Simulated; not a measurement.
# Ca2Ag2, r2SCAN: a self-consistent calculation at fixed positions

Program: an electronic-structure code (development build), plane waves with its own PAW datasets. The cell matches entry 1509163 of the Crystallography Open Database, at 1.031 times its volume per atom.

## Input

Lengths are in Å, energies in eV and positions fractional. Keys for the starting density, mixing and convergence are left out.

```yaml
crystal:
  lattice:
    - [4.099078, 0.0, 0.0]
    - [2.049539, -5.786488, 0.0]
    - [0.0, 0.0, -4.701111]
  atoms:
    - { symbol: Ca, position: [0.1424, 0.7152, 0.75] }
    - { symbol: Ca, position: [0.8576, 0.2848, 0.25] }
    - { symbol: Ag, position: [0.426, 0.148, 0.75] }
    - { symbol: Ag, position: [0.574, 0.852, 0.25] }
kpoints:
  mp_grid: { grid: [5, 3, 4], shift: [0.0, 0.0, 0.0] }
magnetization:
  spin_polarized: false
scf:
  occupations: { method: fermi_dirac }
  lower_state_search: "off"
hamiltonian:
  pseudopotentials: { kind: paw }
  xc: r2scan
basis:
  ecutwfc: 500
```

## Result

- Free energy: -18852.4817 eV per cell, -4713.1204 eV per atom (its zero depends on the PAW datasets)
- Energy extrapolated to zero smearing: -18852.4444 eV per cell
- Valence electrons: 58
- k-points at the start of the run: 24
- Spin: not polarised

Electrons near each atom are the smooth valence density's integral over a sphere (radii in Å: Ca 1.40, Ag 1.40). The spheres may overlap, only waves up to 11 Å⁻¹ are summed, and the values aren't ionic charges.

| Atom | Electrons |
|---|---|
| Ca 1 | 8.34 |
| Ca 2 | 8.34 |
| Ag 3 | 18.08 |
| Ag 4 | 18.08 |

Long-wave Fourier components of the smooth valence density, as its integral over the cell times exp(-iG·r), in electrons:

| h k l | d, Å | Re | Im |
|---|---|---|---|
| 0 1 0 | 5.787 | 16.7 | 0.00 |
| 1 0 0 | 3.864 | -18.0 | 0.00 |
| 1 1 0 | 3.864 | -18.0 | 0.00 |
| 0 1 1 | 3.649 | 10.4 | 0.00 |
| 0 1 -1 | 3.649 | -10.4 | 0.00 |
| 1 0 1 | 2.985 | 19.9 | 0.00 |
| 1 0 -1 | 2.985 | -19.9 | 0.00 |
| 1 1 1 | 2.985 | -19.9 | 0.00 |
| 1 1 -1 | 2.985 | 19.9 | 0.00 |
| 0 2 0 | 2.893 | -16.9 | 0.00 |
| 1 2 0 | 2.809 | -13.6 | 0.00 |
| 1 -1 0 | 2.809 | -13.6 | 0.00 |
| 0 2 1 | 2.464 | 24.3 | 0.00 |
| 0 2 -1 | 2.464 | -24.3 | 0.00 |

This state isn't known to be the ground state.
